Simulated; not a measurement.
# Hg2Bi4O8Be, PBE: a self-consistent calculation at fixed positions

Program: an electronic-structure code (development build), plane waves with its own PAW datasets. The cell is a crystal's, with a point defect. It was generated, and needn't be a real material.

## Input

Lengths are in Å, energies in eV and positions fractional. Keys for the starting density, mixing and convergence are left out.

```yaml
crystal:
  lattice:
    - [-0.004688, -0.029335, 6.104447]
    - [4.613731, -4.719379, 3.070209]
    - [4.527618, 4.628578, -3.077051]
  atoms:
    - { symbol: Hg, position: [0.176373, 0.998981, 0.998926] }
    - { symbol: Hg, position: [0.668107, 0.999074, 0.993384] }
    - { symbol: Bi, position: [0.321484, 0.84229, 0.497988] }
    - { symbol: Bi, position: [0.164633, 0.504382, 0.834066] }
    - { symbol: Bi, position: [0.678787, 0.158771, 0.500614] }
    - { symbol: Bi, position: [0.817934, 0.506848, 0.156426] }
    - { symbol: O, position: [0.853867, 0.896818, 0.305308] }
    - { symbol: O, position: [0.734981, 0.704655, 0.886277] }
    - { symbol: O, position: [0.455427, 0.109286, 0.695687] }
    - { symbol: O, position: [0.547569, 0.30752, 0.104978] }
    - { symbol: O, position: [0.252053, 0.109297, 0.307172] }
    - { symbol: O, position: [0.362611, 0.692894, 0.097588] }
    - { symbol: O, position: [0.065357, 0.893967, 0.697083] }
    - { symbol: O, position: [0.961202, 0.310574, 0.895707] }
    - { symbol: Be, position: [0.709139, 0.497554, 0.482583] }
kpoints:
  mp_grid: { grid: [4, 3, 3], shift: [0.0, 0.5, 0.5] }
magnetization:
  spin_polarized: false
scf:
  occupations: { method: fermi_dirac }
hamiltonian:
  pseudopotentials: { kind: paw }
  xc: pbe
total_charge: -1
basis:
  ecutwfc: 420
```

## Result

- Free energy: -81820.5515 eV per cell, -5454.7034 eV per atom (its zero depends on the PAW datasets)
- Energy extrapolated to zero smearing: -81820.4548 eV per cell
- Valence electrons: 151
- k-points at the start of the run: 19
- Spin: not polarised

Electrons near each atom are the smooth valence density's integral over a sphere (radii in Å: Hg 1.40, Bi 1.40, O 0.95, Be 1.31). The spheres may overlap, only waves up to 11 Å⁻¹ are summed, and the values aren't ionic charges.

| Atom | Electrons |
|---|---|
| Hg 1 | 18.89 |
| Hg 2 | 18.92 |
| Bi 3 | 12.65 |
| Bi 4 | 12.61 |
| Bi 5 | 12.66 |
| Bi 6 | 12.62 |
| O 7 | 5.57 |
| O 8 | 5.57 |
| O 9 | 5.56 |
| O 10 | 5.55 |
| O 11 | 5.55 |
| O 12 | 5.59 |
| O 13 | 5.59 |
| O 14 | 5.55 |
| Be 15 | 1.59 |

Long-wave Fourier components of the smooth valence density, as its integral over the cell times exp(-iG·r), in electrons:

| h k l | d, Å | Re | Im |
|---|---|---|---|
| 0 1 0 | 6.590 | 32.7 | 0.93 |
| 0 0 1 | 6.461 | 32.3 | 1.48 |
| 1 1 -1 | 5.128 | -1.18 | 0.91 |
| 1 0 0 | 5.084 | -1.37 | 0.86 |
| 1 0 -1 | 5.080 | -2.45 | -1.96 |
| 1 1 0 | 5.072 | 0.10 | -2.15 |
| 0 1 -1 | 4.659 | -1.34 | 0.37 |
| 0 1 1 | 4.570 | -1.94 | 1.40 |
| 1 2 -1 | 3.464 | -19.8 | -10.0 |
| 1 -1 0 | 3.439 | -19.1 | -10.2 |
| 1 1 -2 | 3.428 | 20.6 | 8.40 |
| 1 2 0 | 3.428 | 19.7 | 10.6 |
| 1 -1 -1 | 3.419 | 20.4 | 11.9 |
| 1 0 1 | 3.399 | 17.5 | 8.65 |

This state isn't known to be the ground state.
